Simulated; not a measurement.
# Cs4Hg4Cl12, r2SCAN: a self-consistent calculation at fixed positions

Program: an electronic-structure code (development build), plane waves with its own PAW datasets. The cell is strained, with displaced atoms. It was generated, and needn't be a real material.

## Input

Lengths are in Å, energies in eV and positions fractional. Keys for the starting density, mixing and convergence are left out.

```yaml
crystal:
  lattice:
    - [10.838533, 5.892957, 0.308535]
    - [0.049069, 11.687774, 0.168488]
    - [0.112146, 0.084244, 5.329604]
  atoms:
    - { symbol: Cs, position: [0.992591, 0.011759, 0.993248] }
    - { symbol: Cs, position: [0.011199, 0.478286, 0.985406] }
    - { symbol: Cs, position: [0.503327, 0.253883, 0.018579] }
    - { symbol: Cs, position: [0.499387, 0.733169, 0.977681] }
    - { symbol: Hg, position: [0.269177, 0.099219, 0.491649] }
    - { symbol: Hg, position: [0.226976, 0.639547, 0.490684] }
    - { symbol: Hg, position: [0.764417, 0.365163, 0.514169] }
    - { symbol: Hg, position: [0.748097, 0.866301, 0.518655] }
    - { symbol: Cl, position: [0.998295, 0.252777, 0.510164] }
    - { symbol: Cl, position: [0.990283, 0.767255, 0.503924] }
    - { symbol: Cl, position: [0.481533, 0.001699, 0.474364] }
    - { symbol: Cl, position: [0.500246, 0.496414, 0.520125] }
    - { symbol: Cl, position: [0.262345, 0.365812, 0.490283] }
    - { symbol: Cl, position: [0.266187, 0.86321, 0.470371] }
    - { symbol: Cl, position: [0.739994, 0.12646, 0.489677] }
    - { symbol: Cl, position: [0.741005, 0.617182, 0.459285] }
    - { symbol: Cl, position: [0.242941, 0.139872, 0.986741] }
    - { symbol: Cl, position: [0.257529, 0.609034, 0.952486] }
    - { symbol: Cl, position: [0.740411, 0.383311, 0.012415] }
    - { symbol: Cl, position: [0.753384, 0.880148, 0.001779] }
kpoints:
  mp_grid: { grid: [2, 2, 4], shift: [0.5, 0.5, 0.5] }
magnetization:
  spin_polarized: false
scf:
  occupations: { method: fermi_dirac }
  lower_state_search: "off"
hamiltonian:
  pseudopotentials: { kind: paw }
  xc: r2scan
basis:
  ecutwfc: 500
```

## Result

- Free energy: -91084.0674 eV per cell, -4554.2034 eV per atom (its zero depends on the PAW datasets)
- Energy extrapolated to zero smearing: -91084.0587 eV per cell
- Valence electrons: 200
- k-points at the start of the run: 8
- Spin: not polarised

Electrons near each atom are the smooth valence density's integral over a sphere (radii in Å: Cs 1.40, Hg 1.40, Cl 1.28). The spheres may overlap, only waves up to 11 Å⁻¹ are summed, and the values aren't ionic charges.

| Atom | Electrons |
|---|---|
| Cs 1 | 6.66 |
| Cs 2 | 6.66 |
| Cs 3 | 6.67 |
| Cs 4 | 6.67 |
| Hg 5 | 18.44 |
| Hg 6 | 18.33 |
| Hg 7 | 18.34 |
| Hg 8 | 18.30 |
| Cl 9 | 6.19 |
| Cl 10 | 6.20 |
| Cl 11 | 6.27 |
| Cl 12 | 6.14 |
| Cl 13 | 6.15 |
| Cl 14 | 6.17 |
| Cl 15 | 6.15 |
| Cl 16 | 6.15 |
| Cl 17 | 6.18 |
| Cl 18 | 6.18 |
| Cl 19 | 6.18 |
| Cl 20 | 6.17 |

Long-wave Fourier components of the smooth valence density, as its integral over the cell times exp(-iG·r), in electrons:

| h k l | d, Å | Re | Im |
|---|---|---|---|
| 1 0 0 | 10.807 | -0.42 | -0.07 |
| 1 1 0 | 10.311 | 0.22 | -1.92 |
| 0 1 0 | 10.245 | 1.54 | 0.32 |
| 2 1 0 | 6.154 | 3.63 | 3.55 |
| 1 -1 0 | 6.111 | -4.65 | -2.70 |
| 1 2 0 | 5.842 | -66.4 | -1.26 |
| 2 0 0 | 5.403 | -64.6 | 3.77 |
| 0 0 1 | 5.324 | -65.6 | 1.27 |
| 2 2 0 | 5.156 | -4.82 | 1.59 |
| 0 2 0 | 5.122 | -1.64 | 2.32 |
| 1 0 1 | 4.857 | -2.56 | 1.95 |
| 1 1 1 | 4.823 | 0.16 | 2.96 |
| 0 1 1 | 4.737 | -5.20 | -6.28 |
| 0 1 -1 | 4.712 | -3.35 | -2.29 |

This state isn't known to be the ground state.
